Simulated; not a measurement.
# Se4CrV2, PBE +U: a self-consistent calculation at fixed positions

Program: an electronic-structure code (development build), plane waves with its own PAW datasets. The cell is a known structure type with other elements put in, then strained and with its atoms displaced. It was generated, and needn't be a real material.

## Input

Lengths are in Å, energies in eV and positions fractional. Keys for the starting density, mixing and convergence are left out.

```yaml
crystal:
  lattice:
    - [-0.036516, 3.532973, -0.000989]
    - [4.017059, -1.809738, 5.560665]
    - [3.093305, -0.030337, -5.584571]
  atoms:
    - { symbol: Se, position: [0.657965, 0.288126, 0.986468] }
    - { symbol: Se, position: [0.30659, 0.732901, 0.03496] }
    - { symbol: Cr, position: [0.03387, 0.011298, 0.989541], spin: 3.0 }
    - { symbol: Se, position: [0.934156, 0.787494, 0.551903] }
    - { symbol: Se, position: [0.137409, 0.17963, 0.442301] }
    - { symbol: V, position: [0.188304, 0.508119, 0.295059], spin: -2.0 }
    - { symbol: V, position: [0.78472, 0.455168, 0.679597], spin: 2.0 }
kpoints:
  mp_grid: { grid: [5, 3, 3], shift: [0.5, 0.5, 0.5] }
magnetization:
  spin_polarized: true
scf:
  occupations: { method: fermi_dirac }
hamiltonian:
  pseudopotentials: { kind: paw }
  xc: pbe
  hubbard:
    projectors: all-electron-ortho-atomic
    sites:
      - { species: Cr, l: d, u_eff: 6.23 }
      - { species: V, l: d, u_eff: 4.21 }
    double_counting: amf
basis:
  ecutwfc: 420
```

## Result

- Free energy: -31088.3677 eV per cell, -4441.1954 eV per atom (its zero depends on the PAW datasets)
- Energy extrapolated to zero smearing: -31088.3662 eV per cell
- Valence electrons: 104
- k-points at the start of the run: 23
- Spin: collinear
- Total spin moment of the cell: about 0.0 μB

Electrons near each atom are the smooth valence density's integral over a sphere (radii in Å: Se 1.40, Cr 1.40, V 1.40). The spheres may overlap, only waves up to 11 Å⁻¹ are summed, and the values aren't ionic charges. The spin moments are the program's own, from other spheres that don't overlap.

| Atom | Electrons | Spin moment, μB |
|---|---|---|
| Se 1 | 15.24 | 0.00 |
| Se 2 | 15.08 | -0.02 |
| Cr 3 | 13.12 | -0.02 |
| Se 4 | 15.12 | -0.03 |
| Se 5 | 15.10 | 0.01 |
| V 6 | 12.05 | 0.06 |
| V 7 | 11.93 | 0.01 |

Long-wave Fourier components of the smooth valence density, as the integral over the cell of the density times exp(-iG·r), in electrons:

| h k l | d, Å | Re | Im |
|---|---|---|---|
| 0 1 0 | 6.191 | -5.38 | -2.13 |
| 0 0 1 | 5.771 | 5.57 | -2.23 |
| 0 1 -1 | 5.574 | 7.50 | -1.46 |
| 0 1 1 | 3.535 | 3.84 | 0.01 |
| 1 -1 0 | 3.413 | 1.56 | -10.8 |
| 0 2 -1 | 3.400 | 10.5 | 3.31 |
| 1 0 0 | 3.381 | 23.0 | -7.04 |
| 0 1 -2 | 3.189 | 5.92 | -3.81 |
| 1 0 -1 | 3.102 | 3.72 | -0.79 |
| 0 2 0 | 3.096 | -12.8 | 1.51 |
| 1 -1 1 | 3.079 | -1.71 | 2.34 |
| 0 0 2 | 2.886 | 33.6 | -2.85 |
| 1 -1 -1 | 2.815 | -38.7 | 1.68 |
| 0 2 -2 | 2.787 | -42.7 | -6.97 |

This state isn't known to be the ground state.
